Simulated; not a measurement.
# Te3GaNi6, PBE: a self-consistent calculation at fixed positions

Program: an electronic-structure code (development build), plane waves with its own PAW datasets. The cell is a crystal's, with a point defect. It was generated, and needn't be a real material.

## Input

Lengths are in Å, energies in eV and positions fractional. Keys for the starting density, mixing and convergence are left out.

```yaml
crystal:
  lattice:
    - [7.138039, -0.00758, -0.020173]
    - [-0.003814, 3.595545, 0.021879]
    - [-0.132902, 0.035232, 5.722508]
  atoms:
    - { symbol: Te, position: [0.622443, 0.263433, 0.72754] }
    - { symbol: Ga, position: [0.39157, 0.791404, 0.280861] }
    - { symbol: Ni, position: [0.593449, 0.266213, 0.296037] }
    - { symbol: Ni, position: [0.369257, 0.735037, 0.705086] }
    - { symbol: Te, position: [0.139475, 0.239076, 0.704593] }
    - { symbol: Te, position: [0.902379, 0.743281, 0.292691] }
    - { symbol: Ni, position: [0.861995, 0.2516, 0.014923] }
    - { symbol: Ni, position: [0.142552, 0.795255, 0.011577] }
    - { symbol: Ni, position: [0.357684, 0.271978, 0.996112] }
    - { symbol: Ni, position: [0.621566, 0.741589, 0.993257] }
kpoints:
  mp_grid: { grid: [3, 5, 3], shift: [0.5, 0.5, 0.0] }
magnetization:
  spin_polarized: false
scf:
  occupations: { method: fermi_dirac }
  lower_state_search: "off"
hamiltonian:
  pseudopotentials: { kind: paw }
  xc: pbe
basis:
  ecutwfc: 420
```

## Result

- Free energy: -59760.4116 eV per cell, -5976.0412 eV per atom (its zero depends on the PAW datasets)
- Energy extrapolated to zero smearing: -59760.2863 eV per cell
- Valence electrons: 169
- k-points at the start of the run: 23
- Spin: not polarised

Electrons near each atom are the smooth valence density's integral over a sphere (radii in Å: Te 1.40, Ga 1.40, Ni 1.38). The spheres may overlap, only waves up to 11 Å⁻¹ are summed, and the values aren't ionic charges.

| Atom | Electrons |
|---|---|
| Te 1 | 14.59 |
| Ga 2 | 12.55 |
| Ni 3 | 18.04 |
| Ni 4 | 18.31 |
| Te 5 | 14.50 |
| Te 6 | 14.31 |
| Ni 7 | 18.21 |
| Ni 8 | 18.24 |
| Ni 9 | 18.51 |
| Ni 10 | 18.41 |

Long-wave Fourier components of the smooth valence density, as its integral over the cell times exp(-iG·r), in electrons:

| h k l | d, Å | Re | Im |
|---|---|---|---|
| 1 0 0 | 7.136 | -25.8 | -5.26 |
| 0 0 1 | 5.722 | 45.2 | 0.28 |
| 1 0 -1 | 4.522 | -16.8 | 2.62 |
| 1 0 1 | 4.408 | 23.5 | -2.72 |
| 0 1 0 | 3.595 | 0.24 | -1.55 |
| 2 0 0 | 3.568 | 0.53 | -0.47 |
| 1 -1 0 | 3.213 | -12.9 | -6.70 |
| 1 1 0 | 3.208 | 23.0 | -3.09 |
| 2 0 -1 | 3.063 | -20.7 | 11.5 |
| 0 1 1 | 3.061 | 10.9 | -2.91 |
| 0 1 -1 | 3.028 | -7.84 | 1.80 |
| 2 0 1 | 2.993 | 1.08 | -12.4 |
| 0 0 2 | 2.861 | -1.58 | -1.90 |
| 1 -1 -1 | 2.829 | 27.6 | -2.42 |

This state isn't known to be the ground state.
